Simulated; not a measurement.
# Sb2Te2Sc2, r2SCANh: a self-consistent calculation at fixed positions

Program: an electronic-structure code (development build), plane waves with its own PAW datasets. The cell is a known structure type with other elements put in, at an estimated volume. It was generated, and needn't be a real material.

## Input

Lengths are in Å, energies in eV and positions fractional. Keys for the starting density, mixing and convergence are left out.

```yaml
crystal:
  lattice:
    - [0.0, 4.2533, 0.0]
    - [4.2533, 0.0, 0.0]
    - [2.12665, 2.12665, -8.831304]
  atoms:
    - { symbol: Sb, position: [0.5, 0.0, 0.0] }
    - { symbol: Sb, position: [0.0, 0.5, 0.0] }
    - { symbol: Te, position: [0.3095, 0.3095, 0.381] }
    - { symbol: Te, position: [0.6905, 0.6905, 0.619] }
    - { symbol: Sc, position: [0.1145, 0.1145, 0.771] }
    - { symbol: Sc, position: [0.8855, 0.8855, 0.229] }
kpoints:
  mp_grid: { grid: [3, 3, 1], shift: [0, 0, 0] }
magnetization:
  spin_polarized: false
scf:
  occupations: { method: fermi_dirac }
hamiltonian:
  pseudopotentials: { kind: paw }
  xc: r2scanh
basis:
  ecutwfc: 500
```

## Result

The hybrid ran on the mesh above. Its free energy and density were then corrected to a 4×4×2 mesh, by adding the change that an r2SCAN run showed between the two meshes.

- Free energy: -31272.8056 eV per cell, -5212.1343 eV per atom (its zero depends on the PAW datasets)
- Valence electrons: 84
- k-points at the start of the run: 4
- Spin: not polarised

Electrons near each atom are the smooth valence density's integral over a sphere (radii in Å: Sb 1.40, Te 1.40, Sc 1.40). The spheres may overlap, only waves up to 11 Å⁻¹ are summed, and the values aren't ionic charges.

| Atom | Electrons |
|---|---|
| Sb 1 | 13.28 |
| Sb 2 | 13.28 |
| Te 3 | 14.05 |
| Te 4 | 14.05 |
| Sc 5 | 9.34 |
| Sc 6 | 9.34 |

Long-wave Fourier components of the smooth valence density, as its integral over the cell times exp(-iG·r), in electrons:

| h k l | d, Å | Re | Im |
|---|---|---|---|
| 0 0 1 | 8.831 | 8.57 | 0.00 |
| 0 0 2 | 4.416 | 8.97 | 0.00 |
| 0 1 0 | 4.135 | 3.09 | 0.00 |
| 0 1 1 | 4.135 | 3.09 | 0.00 |
| 1 0 0 | 4.135 | 3.09 | 0.00 |
| 1 0 1 | 4.135 | 3.09 | 0.00 |
| 0 1 2 | 3.448 | 11.4 | 0.00 |
| 0 1 -1 | 3.448 | 11.4 | 0.00 |
| 1 0 2 | 3.448 | 11.4 | 0.00 |
| 1 0 -1 | 3.448 | 11.4 | 0.00 |
| 1 1 1 | 3.007 | 13.3 | 0.00 |
| 1 -1 0 | 3.007 | 13.3 | 0.00 |
| 0 0 3 | 2.944 | 23.9 | 0.00 |
| 1 1 0 | 2.847 | -28.6 | 0.00 |

This state isn't known to be the ground state.
